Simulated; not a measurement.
# Lu2Be2As2, PBE0: a self-consistent calculation at fixed positions

Program: an electronic-structure code (development build), plane waves with its own PAW datasets. The cell is a known structure type with other elements put in, at an estimated volume. It was generated, and needn't be a real material.

## Input

Lengths are in Å, energies in eV and positions fractional. Keys for the starting density, mixing and convergence are left out.

```yaml
crystal:
  lattice:
    - [3.921201, 0.0, 0.0]
    - [-1.9606, 3.395862, 0.0]
    - [0.0, 0.0, 9.185053]
  atoms:
    - { symbol: Lu, position: [0.0, 0.0, 0.0] }
    - { symbol: Lu, position: [0.0, 0.0, 0.5] }
    - { symbol: Be, position: [0.3333, 0.6667, 0.75] }
    - { symbol: Be, position: [0.6666, 0.3333, 0.25] }
    - { symbol: As, position: [0.3333, 0.6667, 0.25] }
    - { symbol: As, position: [0.6666, 0.3333, 0.75] }
kpoints:
  mp_grid: { grid: [4, 4, 1], shift: [0, 0, 0] }
magnetization:
  spin_polarized: false
scf:
  occupations: { method: gaussian, width: 0.0494 }
hamiltonian:
  pseudopotentials: { kind: paw }
  xc: pbe0
basis:
  ecutwfc: 420
```

## Result

The hybrid ran on the mesh above. Its free energy and density were then corrected to a 5×5×2 mesh, by adding the change that a PBE run showed between the two meshes.

- Free energy: -39363.5924 eV per cell, -6560.5987 eV per atom (its zero depends on the PAW datasets)
- Valence electrons: 84
- k-points at the start of the run: 7
- Spin: not polarised

Electrons near each atom are the smooth valence density's integral over a sphere (radii in Å: Lu 1.40, Be 1.31, As 1.40). The spheres may overlap, only waves up to 11 Å⁻¹ are summed, and the values aren't ionic charges.

| Atom | Electrons |
|---|---|
| Lu 1 | 22.66 |
| Lu 2 | 22.66 |
| Be 3 | 1.99 |
| Be 4 | 1.99 |
| As 5 | 14.21 |
| As 6 | 14.21 |

Long-wave Fourier components of the smooth valence density, as its integral over the cell times exp(-iG·r), in electrons:

| h k l | d, Å | Re | Im |
|---|---|---|---|
| 0 0 2 | 4.593 | 14.3 | 0.00 |
| 0 1 0 | 3.396 | 24.8 | 0.00 |
| 1 0 0 | 3.396 | 24.8 | 0.00 |
| 1 -1 0 | 3.396 | 24.8 | 0.00 |
| 0 1 1 | 3.185 | 16.9 | 0.00 |
| 0 1 -1 | 3.185 | -16.9 | 0.00 |
| 1 0 1 | 3.185 | -16.9 | -0.01 |
| 1 0 -1 | 3.185 | 16.9 | 0.01 |
| 1 -1 1 | 3.185 | 16.9 | 0.01 |
| 1 -1 -1 | 3.185 | -16.9 | -0.01 |
| 0 1 2 | 2.731 | 42.1 | 0.00 |
| 0 1 -2 | 2.731 | 42.1 | 0.00 |
| 1 0 2 | 2.731 | 42.1 | 0.00 |
| 1 0 -2 | 2.731 | 42.1 | 0.00 |

This state isn't known to be the ground state.
